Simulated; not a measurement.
# Pt4Ge4, HSE06: a self-consistent calculation at fixed positions

Program: an electronic-structure code (development build), plane waves with its own PAW datasets. The cell is strained, with displaced atoms. It was generated, and needn't be a real material.

## Input

Lengths are in Å, energies in eV and positions fractional. Keys for the starting density, mixing and convergence are left out.

```yaml
crystal:
  lattice:
    - [6.111393, 0.148329, 0.276921]
    - [0.095886, 3.465324, -0.022693]
    - [0.294595, -0.037345, 6.225828]
  atoms:
    - { symbol: Pt, position: [0.995897, 0.24779, 0.198855] }
    - { symbol: Pt, position: [0.501278, 0.746963, 0.689188] }
    - { symbol: Pt, position: [0.499295, 0.266933, 0.309279] }
    - { symbol: Pt, position: [0.998263, 0.716857, 0.806938] }
    - { symbol: Ge, position: [0.195182, 0.238745, 0.600604] }
    - { symbol: Ge, position: [0.31761, 0.723278, 0.086572] }
    - { symbol: Ge, position: [0.697963, 0.228701, 0.902131] }
    - { symbol: Ge, position: [0.819064, 0.734093, 0.406119] }
kpoints:
  mp_grid: { grid: [2, 4, 2], shift: [0, 0, 0] }
magnetization:
  spin_polarized: false
scf:
  occupations: { method: fermi_dirac }
hamiltonian:
  pseudopotentials: { kind: paw }
  xc: hse06
basis:
  ecutwfc: 420
```

## Result

The hybrid ran on the mesh above. Its free energy and density were then corrected to a 3×5×3 mesh, by adding the change that a PBE run showed between the two meshes.

- Free energy: -67287.7110 eV per cell, -8410.9639 eV per atom (its zero depends on the PAW datasets)
- Valence electrons: 128
- k-points at the start of the run: 12
- Spin: not polarised

Electrons near each atom are the smooth valence density's integral over a sphere (radii in Å: Pt 1.40, Ge 1.40). The spheres may overlap, only waves up to 11 Å⁻¹ are summed, and the values aren't ionic charges.

| Atom | Electrons |
|---|---|
| Pt 1 | 17.22 |
| Pt 2 | 17.22 |
| Pt 3 | 17.16 |
| Pt 4 | 17.27 |
| Ge 5 | 13.27 |
| Ge 6 | 13.08 |
| Ge 7 | 13.10 |
| Ge 8 | 13.31 |

Long-wave Fourier components of the smooth valence density, as its integral over the cell times exp(-iG·r), in electrons:

| h k l | d, Å | Re | Im |
|---|---|---|---|
| 0 0 1 | 6.205 | -0.70 | 0.92 |
| 1 0 0 | 6.085 | 0.30 | 0.66 |
| 1 0 1 | 4.562 | 6.23 | -0.04 |
| 1 0 -1 | 4.156 | 4.77 | 0.33 |
| 0 1 0 | 3.462 | -4.58 | -0.27 |
| 0 0 2 | 3.103 | -19.4 | 0.77 |
| 1 1 0 | 3.080 | -0.71 | 0.81 |
| 0 1 -1 | 3.044 | 19.1 | -0.88 |
| 2 0 0 | 3.042 | 16.3 | 3.39 |
| 0 1 1 | 3.003 | -19.4 | 1.46 |
| 1 -1 0 | 2.943 | -0.65 | 1.50 |
| 1 0 2 | 2.874 | -33.4 | 1.22 |
| 2 0 1 | 2.838 | 13.7 | -1.63 |
| 1 1 1 | 2.795 | 27.6 | -1.13 |

This state isn't known to be the ground state.
